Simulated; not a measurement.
# Rb2F6Ge, HSE06: a self-consistent calculation at fixed positions

Program: an electronic-structure code (development build), plane waves with its own PAW datasets. The cell is strained, with displaced atoms. It was generated, and needn't be a real material.

## Input

Lengths are in Å, energies in eV and positions fractional. Keys for the starting density, mixing and convergence are left out.

```yaml
crystal:
  lattice:
    - [5.732658, 0.018119, 0.001379]
    - [-2.850638, 5.07059, 0.018075]
    - [0.001135, 0.017833, 4.762898]
  atoms:
    - { symbol: Rb, position: [0.336272, 0.672947, 0.67426] }
    - { symbol: Rb, position: [0.651347, 0.329806, 0.300766] }
    - { symbol: F, position: [0.148151, 0.852141, 0.207384] }
    - { symbol: F, position: [0.134456, 0.272342, 0.191967] }
    - { symbol: F, position: [0.737562, 0.862773, 0.214403] }
    - { symbol: F, position: [0.859788, 0.158873, 0.795396] }
    - { symbol: F, position: [0.284808, 0.142294, 0.804874] }
    - { symbol: F, position: [0.855483, 0.719723, 0.781218] }
    - { symbol: Ge, position: [0.011255, 0.025955, 0.008286] }
kpoints:
  mp_grid: { grid: [2, 2, 3], shift: [0, 0, 0] }
magnetization:
  spin_polarized: false
scf:
  occupations: { method: gaussian, width: 0.2226 }
hamiltonian:
  pseudopotentials: { kind: paw }
  xc: hse06
basis:
  ecutwfc: 420
```

## Result

The hybrid ran on the mesh above. Its free energy and density were then corrected to a 4×4×4 mesh, by adding the change that a PBE run showed between the two meshes.

- Free energy: -15691.0368 eV per cell, -1743.4485 eV per atom (its zero depends on the PAW datasets)
- Valence electrons: 74
- k-points at the start of the run: 8
- Spin: not polarised

Electrons near each atom are the smooth valence density's integral over a sphere (radii in Å: Rb 1.40, F 0.96, Ge 1.40). The spheres may overlap, only waves up to 11 Å⁻¹ are summed, and the values aren't ionic charges.

| Atom | Electrons |
|---|---|
| Rb 1 | 7.46 |
| Rb 2 | 7.46 |
| F 3 | 6.80 |
| F 4 | 7.01 |
| F 5 | 6.87 |
| F 6 | 6.83 |
| F 7 | 6.88 |
| F 8 | 6.77 |
| Ge 9 | 17.36 |

Long-wave Fourier components of the smooth valence density, as its integral over the cell times exp(-iG·r), in electrons:

| h k l | d, Å | Re | Im |
|---|---|---|---|
| 0 1 0 | 5.080 | 18.9 | -2.15 |
| 1 0 0 | 5.006 | 18.9 | -0.83 |
| 1 -1 0 | 4.979 | 18.7 | 0.22 |
| 0 0 1 | 4.763 | 17.2 | -0.86 |
| 0 1 1 | 3.487 | 14.0 | -5.25 |
| 0 1 -1 | 3.462 | 16.3 | -2.65 |
| 1 0 1 | 3.458 | 16.6 | -2.00 |
| 1 -1 -1 | 3.447 | 16.9 | 1.74 |
| 1 0 -1 | 3.444 | 14.6 | -0.62 |
| 1 -1 1 | 3.436 | 13.3 | -0.59 |
| 1 1 0 | 2.924 | 9.23 | -2.29 |
| 1 -2 0 | 2.908 | 8.14 | 2.10 |
| 2 -1 0 | 2.866 | 8.74 | 2.57 |
| 0 2 0 | 2.540 | -10.2 | -2.90 |

This state isn't known to be the ground state.
